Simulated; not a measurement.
# IrLa2B8, a composed functional +U: a self-consistent calculation at fixed positions

Program: an electronic-structure code (development build), plane waves with its own PAW datasets. The cell is a known structure type with other elements put in, then strained and with its atoms displaced. It was generated, and needn't be a real material.

## Input

Lengths are in Å, energies in eV and positions fractional. Keys for the starting density, mixing and convergence are left out.

```yaml
crystal:
  lattice:
    - [3.57286, 0.006128, -0.002707]
    - [0.006128, 3.586532, 0.007895]
    - [-0.007083, 0.020654, 9.362586]
  atoms:
    - { symbol: Ir, position: [0.02536, 0.016094, 0.506266] }
    - { symbol: La, position: [0.006008, 0.994678, 0.813191] }
    - { symbol: La, position: [0.026399, 0.024579, 0.193743] }
    - { symbol: B, position: [0.444564, 0.95526, 0.019993] }
    - { symbol: B, position: [0.013769, 0.500117, 0.978682] }
    - { symbol: B, position: [0.959369, 0.471016, 0.636638] }
    - { symbol: B, position: [0.455733, 0.005259, 0.62874] }
    - { symbol: B, position: [0.01858, 0.480384, 0.373674] }
    - { symbol: B, position: [0.505028, 0.992109, 0.371758] }
    - { symbol: B, position: [0.447281, 0.524466, 0.816176] }
    - { symbol: B, position: [0.488397, 0.473299, 0.191097] }
kpoints:
  mp_grid: { grid: [5, 5, 2], shift: [0.5, 0.0, 0.5] }
magnetization:
  spin_polarized: false
scf:
  occupations: { method: fermi_dirac }
  lower_state_search: "off"
hamiltonian:
  pseudopotentials: { kind: paw }
  xc: { exchange: r2scan, correlation: pbesol }
  hubbard:
    projectors: all-electron-ortho-atomic
    sites: [{ species: Ir, l: d, u_eff: 1.76 }]
basis:
  ecutwfc: 500
```

## Result

- Free energy: -25749.6771 eV per cell, -2340.8797 eV per atom (its zero depends on the PAW datasets)
- Energy extrapolated to zero smearing: -25749.5974 eV per cell
- Valence electrons: 63
- k-points at the start of the run: 25
- Spin: not polarised

Electrons near each atom are the smooth valence density's integral over a sphere (radii in Å: Ir 1.40, La 1.40, B 1.15). The spheres may overlap, only waves up to 11 Å⁻¹ are summed, and the values aren't ionic charges.

| Atom | Electrons |
|---|---|
| Ir 1 | 17.00 |
| La 2 | 9.11 |
| La 3 | 9.09 |
| B 4 | 2.66 |
| B 5 | 2.65 |
| B 6 | 2.84 |
| B 7 | 3.02 |
| B 8 | 2.83 |
| B 9 | 2.81 |
| B 10 | 2.66 |
| B 11 | 2.62 |

Eigenvalues of the Hubbard occupation matrices (for one spin):

- Ir 1 5d: 0.70 0.71 0.74 0.83 0.86

Long-wave Fourier components of the smooth valence density, as its integral over the cell times exp(-iG·r), in electrons:

| h k l | d, Å | Re | Im |
|---|---|---|---|
| 0 0 1 | 9.363 | -8.74 | 0.58 |
| 0 0 2 | 4.681 | 3.44 | -0.40 |
| 0 1 0 | 3.587 | 19.0 | -1.89 |
| 1 0 0 | 3.573 | 19.0 | -4.60 |
| 0 1 1 | 3.354 | -9.81 | 1.61 |
| 0 1 -1 | 3.344 | -7.62 | 1.71 |
| 1 0 -1 | 3.340 | -8.06 | -0.40 |
| 1 0 1 | 3.336 | -8.60 | 1.65 |
| 0 0 3 | 3.121 | -13.9 | 1.75 |
| 0 1 2 | 2.853 | 4.84 | -1.53 |
| 1 0 -2 | 2.842 | 5.74 | -1.35 |
| 0 1 -2 | 2.841 | 6.60 | 0.98 |
| 1 0 2 | 2.838 | 5.37 | -1.02 |
| 1 1 0 | 2.535 | 9.95 | -3.85 |

This state isn't known to be the ground state.
